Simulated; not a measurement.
# TiCuC2O6, r2SCAN: a self-consistent calculation at fixed positions

Program: an electronic-structure code (development build), plane waves with its own PAW datasets. The cell is a known structure type with other elements put in, at an estimated volume. It was generated, and needn't be a real material.

## Input

Lengths are in Å, energies in eV and positions fractional. Keys for the starting density, mixing and convergence are left out.

```yaml
crystal:
  lattice:
    - [2.25736755, 3.90987387, 0.0]
    - [-2.25736755, 3.90987387, 0.0]
    - [0.0, -2.60657961, 4.98080249]
  atoms:
    - { symbol: Ti, position: [0.5, 0.5, 0.5] }
    - { symbol: Cu, position: [0.0, 0.0, 0.0] }
    - { symbol: C, position: [0.26, 0.26, 0.78] }
    - { symbol: C, position: [0.74, 0.74, 0.22] }
    - { symbol: O, position: [0.51, 0.01, 0.78] }
    - { symbol: O, position: [0.26, 0.51, 0.78] }
    - { symbol: O, position: [0.01, 0.26, 0.78] }
    - { symbol: O, position: [0.49, 0.99, 0.22] }
    - { symbol: O, position: [0.74, 0.49, 0.22] }
    - { symbol: O, position: [0.99, 0.74, 0.22] }
kpoints:
  mp_grid: { grid: [5, 5, 4], shift: [0.0, 0.0, 0.0] }
magnetization:
  spin_polarized: false
scf:
  occupations: { method: fermi_dirac }
  lower_state_search: "off"
hamiltonian:
  pseudopotentials: { kind: paw }
  xc: r2scan
basis:
  ecutwfc: 500
```

## Result

- Free energy: -13042.3404 eV per cell, -1304.2340 eV per atom (its zero depends on the PAW datasets)
- Energy extrapolated to zero smearing: -13042.2086 eV per cell
- Valence electrons: 75
- k-points at the start of the run: 51
- Spin: not polarised

Electrons near each atom are the smooth valence density's integral over a sphere (radii in Å: Ti 1.40, Cu 1.40, C 1.06, O 0.95). The spheres may overlap, only waves up to 11 Å⁻¹ are summed, and the values aren't ionic charges.

| Atom | Electrons |
|---|---|
| Ti 1 | 10.68 |
| Cu 2 | 19.01 |
| C 3 | 8.29 |
| C 4 | 8.29 |
| O 5 | 6.34 |
| O 6 | 6.34 |
| O 7 | 6.34 |
| O 8 | 6.34 |
| O 9 | 6.34 |
| O 10 | 6.34 |

Long-wave Fourier components of the smooth valence density, as its integral over the cell times exp(-iG·r), in electrons:

| h k l | d, Å | Re | Im |
|---|---|---|---|
| 0 0 1 | 4.981 | 14.8 | 0.00 |
| 1 0 0 | 3.783 | 6.58 | 0.00 |
| 1 1 -1 | 3.783 | 6.58 | 0.00 |
| 0 1 0 | 3.783 | 6.58 | 0.00 |
| 1 0 -1 | 3.464 | 9.17 | 0.00 |
| 1 1 0 | 3.464 | 9.17 | 0.00 |
| 0 1 -1 | 3.464 | 9.17 | 0.00 |
| 1 0 1 | 2.701 | 32.2 | 0.00 |
| 1 1 -2 | 2.701 | 32.2 | 0.00 |
| 0 1 1 | 2.701 | 32.2 | 0.00 |
| 0 0 2 | 2.490 | -5.75 | 0.00 |
| 0 1 -2 | 2.374 | 3.80 | 0.00 |
| 1 0 -2 | 2.374 | 3.80 | 0.00 |
| 1 1 1 | 2.374 | 3.80 | 0.00 |

This state isn't known to be the ground state.
